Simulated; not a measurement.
# ScCs2F6Ga, B3LYP: a self-consistent calculation at fixed positions

Program: an electronic-structure code (development build), plane waves with its own PAW datasets. The cell is a known structure type with other elements put in, then strained and with its atoms displaced. It was generated, and needn't be a real material.

## Input

Lengths are in Å, energies in eV and positions fractional. Keys for the starting density, mixing and convergence are left out.

```yaml
crystal:
  lattice:
    - [3.134788, 5.614845, -0.080541]
    - [-3.178227, 5.639925, -0.194189]
    - [0.092497, -0.129095, 5.345368]
  atoms:
    - { symbol: Sc, position: [0.008194, 0.99615, 0.512397] }
    - { symbol: Cs, position: [0.321758, 0.321016, 0.267704] }
    - { symbol: Cs, position: [0.666898, 0.680921, 0.732219] }
    - { symbol: F, position: [0.146513, 0.115471, 0.765513] }
    - { symbol: F, position: [0.731816, 0.130231, 0.765896] }
    - { symbol: F, position: [0.130198, 0.700996, 0.746145] }
    - { symbol: F, position: [0.283158, 0.857591, 0.241259] }
    - { symbol: F, position: [0.842516, 0.882516, 0.197629] }
    - { symbol: F, position: [0.866092, 0.293432, 0.253428] }
    - { symbol: Ga, position: [0.977897, 0.999612, 0.988842] }
kpoints:
  mp_grid: { grid: [2, 2, 2], shift: [0, 0, 0] }
magnetization:
  spin_polarized: false
scf:
  occupations: { method: fermi_dirac }
hamiltonian:
  pseudopotentials: { kind: paw }
  xc: b3lyp
basis:
  ecutwfc: 420
```

## Result

The hybrid ran on the mesh above. Its free energy and density were then corrected to a 4×3×4 mesh, by adding the change that a BLYP run showed between the two meshes.

- Free energy: -22180.6089 eV per cell, -2218.0609 eV per atom (its zero depends on the PAW datasets)
- Valence electrons: 84
- k-points at the start of the run: 8
- Spin: not polarised

Electrons near each atom are the smooth valence density's integral over a sphere (radii in Å: Sc 1.40, Cs 1.40, F 0.96, Ga 1.40). The spheres may overlap, only waves up to 11 Å⁻¹ are summed, and the values aren't ionic charges.

| Atom | Electrons |
|---|---|
| Sc 1 | 10.05 |
| Cs 2 | 6.69 |
| Cs 3 | 6.69 |
| F 4 | 6.79 |
| F 5 | 6.83 |
| F 6 | 6.76 |
| F 7 | 6.73 |
| F 8 | 6.78 |
| F 9 | 6.73 |
| Ga 10 | 13.11 |

Long-wave Fourier components of the smooth valence density, as its integral over the cell times exp(-iG·r), in electrons:

| h k l | d, Å | Re | Im |
|---|---|---|---|
| 1 1 0 | 5.622 | 26.4 | 1.08 |
| 0 1 0 | 5.518 | 29.5 | 0.62 |
| 1 0 0 | 5.487 | 28.6 | 1.28 |
| 0 0 1 | 5.338 | 4.66 | 1.71 |
| 1 1 -1 | 3.968 | 4.26 | 1.47 |
| 0 1 -1 | 3.945 | 8.60 | -1.18 |
| 1 0 1 | 3.840 | 3.06 | 5.44 |
| 1 0 -1 | 3.813 | 5.30 | 0.98 |
| 1 1 1 | 3.781 | 2.01 | 4.80 |
| 0 1 1 | 3.737 | 3.31 | 2.31 |
| 1 2 0 | 3.232 | 14.5 | 0.84 |
| 2 1 0 | 3.213 | 13.7 | 2.66 |
| 1 -1 0 | 3.155 | 13.5 | 2.19 |
| 1 2 -1 | 2.841 | -3.60 | 0.88 |

This state isn't known to be the ground state.
